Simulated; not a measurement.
# NaCl6YCs2, PBE: a self-consistent calculation at fixed positions

Program: an electronic-structure code (development build), plane waves with its own PAW datasets. The cell is a known structure type with other elements put in, then strained and with its atoms displaced. It was generated, and needn't be a real material.

## Input

Lengths are in Å, energies in eV and positions fractional. Keys for the starting density, mixing and convergence are left out.

```yaml
crystal:
  lattice:
    - [0.15145, 5.458233, 5.305789]
    - [5.553171, -0.041967, 5.499207]
    - [5.567596, 5.666074, -0.056392]
  atoms:
    - { symbol: Na, position: [0.513973, 0.4975, 0.509899] }
    - { symbol: Cl, position: [0.753488, 0.261214, 0.241757] }
    - { symbol: Cl, position: [0.24412, 0.75535, 0.249462] }
    - { symbol: Cl, position: [0.240233, 0.791833, 0.748983] }
    - { symbol: Cl, position: [0.741078, 0.24135, 0.754661] }
    - { symbol: Cl, position: [0.270514, 0.23221, 0.71705] }
    - { symbol: Cl, position: [0.741819, 0.745401, 0.265496] }
    - { symbol: "Y", position: [0.967349, 0.981438, 0.017428] }
    - { symbol: Cs, position: [0.255264, 0.254688, 0.22908] }
    - { symbol: Cs, position: [0.752391, 0.745771, 0.731326] }
kpoints:
  mp_grid: { grid: [3, 3, 3], shift: [0.0, 0.5, 0.5] }
magnetization:
  spin_polarized: false
scf:
  occupations: { method: gaussian, width: 0.1275 }
  lower_state_search: "off"
hamiltonian:
  pseudopotentials: { kind: paw }
  xc: pbe
basis:
  ecutwfc: 420
```

## Result

- Free energy: -23174.5144 eV per cell, -2317.4514 eV per atom (its zero depends on the PAW datasets)
- Energy extrapolated to zero smearing: -23174.5144 eV per cell
- Valence electrons: 80
- k-points at the start of the run: 14
- Spin: not polarised

Electrons near each atom are the smooth valence density's integral over a sphere (radii in Å: Na 1.40, Cl 1.28, Y 1.40, Cs 1.40). The spheres may overlap, only waves up to 11 Å⁻¹ are summed, and the values aren't ionic charges.

| Atom | Electrons |
|---|---|
| Na 1 | 8.28 |
| Cl 2 | 6.21 |
| Cl 3 | 6.20 |
| Cl 4 | 6.25 |
| Cl 5 | 6.23 |
| Cl 6 | 6.20 |
| Cl 7 | 6.27 |
| Y 8 | 8.74 |
| Cs 9 | 6.67 |
| Cs 10 | 6.67 |

Long-wave Fourier components of the smooth valence density, as its integral over the cell times exp(-iG·r), in electrons:

| h k l | d, Å | Re | Im |
|---|---|---|---|
| 0 0 1 | 6.451 | -0.67 | -0.48 |
| 0 1 0 | 6.434 | 2.45 | 0.60 |
| 1 1 1 | 6.367 | 2.68 | 2.72 |
| 1 0 0 | 6.136 | -0.41 | 2.38 |
| 1 0 1 | 5.577 | 15.3 | -1.28 |
| 0 1 1 | 5.481 | 15.4 | 1.21 |
| 1 1 0 | 5.425 | 14.8 | 0.94 |
| 0 1 -1 | 3.981 | 13.1 | -1.30 |
| 1 1 2 | 3.971 | 12.8 | 3.21 |
| 1 2 1 | 3.907 | 13.6 | 3.89 |
| 1 -1 0 | 3.850 | 13.3 | -3.49 |
| 1 0 -1 | 3.807 | 13.0 | 2.02 |
| 2 1 1 | 3.802 | 12.4 | -0.47 |
| 1 0 2 | 3.414 | -2.86 | 1.25 |

This state isn't known to be the ground state.
